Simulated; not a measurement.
# Mn4As4, PBE: a self-consistent calculation at fixed positions

Program: an electronic-structure code (development build), plane waves with its own PAW datasets. The cell is a known structure type with other elements put in, then strained and with its atoms displaced. It was generated, and needn't be a real material.

## Input

Lengths are in Å, energies in eV and positions fractional. Keys for the starting density, mixing and convergence are left out.

```yaml
crystal:
  lattice:
    - [5.640565, 0.003964, 0.007182]
    - [0.00439, 6.0386, 0.002166]
    - [0.004451, 0.001212, 3.546054]
  atoms:
    - { symbol: Mn, position: [0.987431, 0.213663, 0.251311] }
    - { symbol: Mn, position: [0.996764, 0.792501, 0.674161] }
    - { symbol: Mn, position: [0.500814, 0.288314, 0.244962] }
    - { symbol: Mn, position: [0.52415, 0.693934, 0.779909] }
    - { symbol: As, position: [0.170331, 0.591236, 0.266724] }
    - { symbol: As, position: [0.784541, 0.418833, 0.759556] }
    - { symbol: As, position: [0.71764, 0.897834, 0.25278] }
    - { symbol: As, position: [0.301837, 0.080488, 0.760609] }
kpoints:
  mp_grid: { grid: [3, 3, 5], shift: [0.0, 0.5, 0.5] }
magnetization:
  spin_polarized: false
scf:
  occupations: { method: fermi_dirac }
  lower_state_search: "off"
hamiltonian:
  pseudopotentials: { kind: paw }
  xc: pbe
basis:
  ecutwfc: 420
```

## Result

- Free energy: -35019.4853 eV per cell, -4377.4357 eV per atom (its zero depends on the PAW datasets)
- Energy extrapolated to zero smearing: -35019.2348 eV per cell
- Valence electrons: 120
- k-points at the start of the run: 23
- Spin: not polarised

Electrons near each atom are the smooth valence density's integral over a sphere (radii in Å: Mn 1.40, As 1.40). The spheres may overlap, only waves up to 11 Å⁻¹ are summed, and the values aren't ionic charges.

| Atom | Electrons |
|---|---|
| Mn 1 | 14.70 |
| Mn 2 | 15.10 |
| Mn 3 | 14.66 |
| Mn 4 | 14.80 |
| As 5 | 14.38 |
| As 6 | 14.46 |
| As 7 | 14.42 |
| As 8 | 14.23 |

Long-wave Fourier components of the smooth valence density, as its integral over the cell times exp(-iG·r), in electrons:

| h k l | d, Å | Re | Im |
|---|---|---|---|
| 0 1 0 | 6.039 | -1.76 | 1.69 |
| 1 0 0 | 5.641 | 2.40 | 5.16 |
| 1 1 0 | 4.125 | -1.33 | 0.45 |
| 1 -1 0 | 4.119 | 2.85 | -4.98 |
| 0 0 1 | 3.546 | -2.83 | -1.44 |
| 0 1 1 | 3.059 | -19.1 | -5.06 |
| 0 1 -1 | 3.057 | 16.6 | -3.79 |
| 0 2 0 | 3.019 | -18.1 | -0.68 |
| 1 0 1 | 3.006 | -7.91 | -3.76 |
| 1 0 -1 | 2.999 | -7.68 | 5.57 |
| 2 0 0 | 2.820 | 9.00 | -3.21 |
| 1 1 1 | 2.692 | 30.7 | -7.05 |
| 1 -1 1 | 2.689 | 29.1 | 6.97 |
| 1 1 -1 | 2.686 | -32.5 | -8.64 |

This state isn't known to be the ground state.
